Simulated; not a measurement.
# Ag2S4Mn2, PBE +U: a self-consistent calculation at fixed positions

Program: an electronic-structure code (development build), plane waves with its own PAW datasets. The cell is a known structure type with other elements put in, at an estimated volume. It was generated, and needn't be a real material.

## Input

Lengths are in Å, energies in eV and positions fractional. Keys for the starting density, mixing and convergence are left out.

```yaml
crystal:
  lattice:
    - [0.0, 5.781462, 0.0]
    - [5.781462, 0.0, 0.0]
    - [2.890731, 2.890731, -5.260518]
  atoms:
    - { symbol: Ag, position: [0.0, 0.0, 0.0] }
    - { symbol: Ag, position: [0.75, 0.25, 0.5] }
    - { symbol: S, position: [0.375, 0.415, 0.75] }
    - { symbol: S, position: [0.585, 0.125, 0.25] }
    - { symbol: S, position: [0.875, 0.835, 0.75] }
    - { symbol: S, position: [0.165, 0.625, 0.25] }
    - { symbol: Mn, position: [0.5, 0.5, 0.0] }
    - { symbol: Mn, position: [0.25, 0.75, 0.5] }
kpoints:
  mp_grid: { grid: [4, 4, 4], shift: [0.0, 0.0, 0.0] }
magnetization:
  spin_polarized: true
scf:
  occupations: { method: fermi_dirac, width: 0.0855 }
hamiltonian:
  pseudopotentials: { kind: paw }
  xc: pbe
  hubbard:
    projectors: all-electron-ortho-atomic
    sites: [{ species: Mn, l: d, u: 4.97, j: 0.93 }]
    double_counting: amf
total_charge: -1
basis:
  ecutwfc: 420
```

## Result

- Free energy: -26587.6638 eV per cell, -3323.4580 eV per atom (its zero depends on the PAW datasets)
- Energy extrapolated to zero smearing: -26587.6393 eV per cell
- Valence electrons: 93
- k-points at the start of the run: 13
- Spin: collinear
- Total spin moment of the cell: about 1.0 μB

Electrons near each atom are the smooth valence density's integral over a sphere (radii in Å: Ag 1.40, S 1.32, Mn 1.40). The spheres may overlap, only waves up to 11 Å⁻¹ are summed, and the values aren't ionic charges. The spin moments are the program's own, from other spheres that don't overlap.

| Atom | Electrons | Spin moment, μB |
|---|---|---|
| Ag 1 | 18.06 | -0.04 |
| Ag 2 | 18.06 | -0.04 |
| S 3 | 5.51 | -0.05 |
| S 4 | 5.51 | -0.05 |
| S 5 | 5.51 | -0.05 |
| S 6 | 5.51 | -0.05 |
| Mn 7 | 14.47 | 0.55 |
| Mn 8 | 14.47 | 0.55 |

Long-wave Fourier components of the smooth valence density, as its integral over the cell times exp(-iG·r), in electrons:

| h k l | d, Å | Re | Im |
|---|---|---|---|
| 0 1 0 | 5.067 | 1.81 | -1.81 |
| 0 1 1 | 5.067 | 1.81 | 1.81 |
| 1 0 0 | 5.067 | 1.81 | 1.81 |
| 1 0 1 | 5.067 | 1.81 | -1.81 |
| 1 1 0 | 3.228 | 48.0 | 11.6 |
| 1 1 2 | 3.228 | 48.0 | -11.6 |
| 1 -1 1 | 3.228 | 48.0 | 11.6 |
| 1 -1 -1 | 3.228 | 48.0 | -11.6 |
| 0 1 2 | 2.998 | 3.30 | -3.30 |
| 0 1 -1 | 2.998 | 3.30 | 3.30 |
| 1 0 2 | 2.998 | 3.30 | 3.30 |
| 1 0 -1 | 2.998 | 3.30 | -3.30 |
| 0 2 1 | 2.891 | 35.5 | 0.00 |
| 2 0 1 | 2.891 | 35.5 | 0.00 |

This state isn't known to be the ground state.
